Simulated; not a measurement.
# Al2H5, BLYP: a self-consistent calculation at fixed positions

Program: an electronic-structure code (development build), plane waves with its own PAW datasets. The cell is a crystal's, with a point defect. It was generated, and needn't be a real material.

## Input

Lengths are in Å, energies in eV and positions fractional. Keys for the starting density, mixing and convergence are left out.

```yaml
crystal:
  lattice:
    - [4.181866, 0.002962, 0.014069]
    - [-2.088368, 3.678195, 0.079637]
    - [-2.077604, 1.313816, 3.827863]
  atoms:
    - { symbol: Al, position: [0.02129, 0.001758, 0.005695] }
    - { symbol: Al, position: [0.501764, 0.503127, 0.505055] }
    - { symbol: H, position: [0.876364, 0.75472, 0.752399] }
    - { symbol: H, position: [0.270375, 0.385776, 0.759216] }
    - { symbol: H, position: [0.11611, 0.245746, 0.254447] }
    - { symbol: H, position: [0.740001, 0.619698, 0.249232] }
    - { symbol: H, position: [0.373654, 0.904878, 0.23862] }
kpoints:
  mp_grid: { grid: [5, 5, 5], shift: [0.5, 0.5, 0.5] }
magnetization:
  spin_polarized: false
scf:
  occupations: { method: fermi_dirac, width: 0.0505 }
  lower_state_search: "off"
hamiltonian:
  pseudopotentials: { kind: paw }
  xc: blyp
basis:
  ecutwfc: 420
```

## Result

- Free energy: -1159.6960 eV per cell, -165.6709 eV per atom (its zero depends on the PAW datasets)
- Energy extrapolated to zero smearing: -1159.6903 eV per cell
- Valence electrons: 11
- k-points at the start of the run: 63
- Spin: not polarised

Electrons near each atom are the smooth valence density's integral over a sphere (radii in Å: Al 1.40, H 0.66). The spheres may overlap, only waves up to 11 Å⁻¹ are summed, and the values aren't ionic charges.

| Atom | Electrons |
|---|---|
| Al 1 | 2.78 |
| Al 2 | 2.62 |
| H 3 | 0.78 |
| H 4 | 0.82 |
| H 5 | 0.77 |
| H 6 | 0.80 |
| H 7 | 0.83 |

Long-wave Fourier components of the smooth valence density, as its integral over the cell times exp(-iG·r), in electrons:

| h k l | d, Å | Re | Im |
|---|---|---|---|
| 0 0 1 | 3.803 | 0.12 | -0.81 |
| 1 0 0 | 3.494 | 0.48 | -0.63 |
| 1 -1 -1 | 3.479 | 0.08 | -0.93 |
| 0 1 0 | 3.453 | -0.48 | 0.45 |
| 0 1 1 | 3.158 | 1.15 | -0.69 |
| 1 -1 0 | 3.041 | 2.51 | -0.22 |
| 1 0 -1 | 3.027 | 1.06 | -0.57 |
| 1 0 1 | 2.276 | -0.12 | 0.33 |
| 1 -1 -2 | 2.263 | -1.13 | -0.07 |
| 0 1 -1 | 2.204 | -0.01 | 0.59 |
| 1 1 0 | 2.116 | -1.64 | -0.57 |
| 1 -2 -1 | 2.114 | -1.15 | -0.60 |
| 2 -1 -1 | 2.091 | -1.49 | 0.38 |
| 0 1 2 | 1.981 | 0.42 | -0.47 |

This state isn't known to be the ground state.
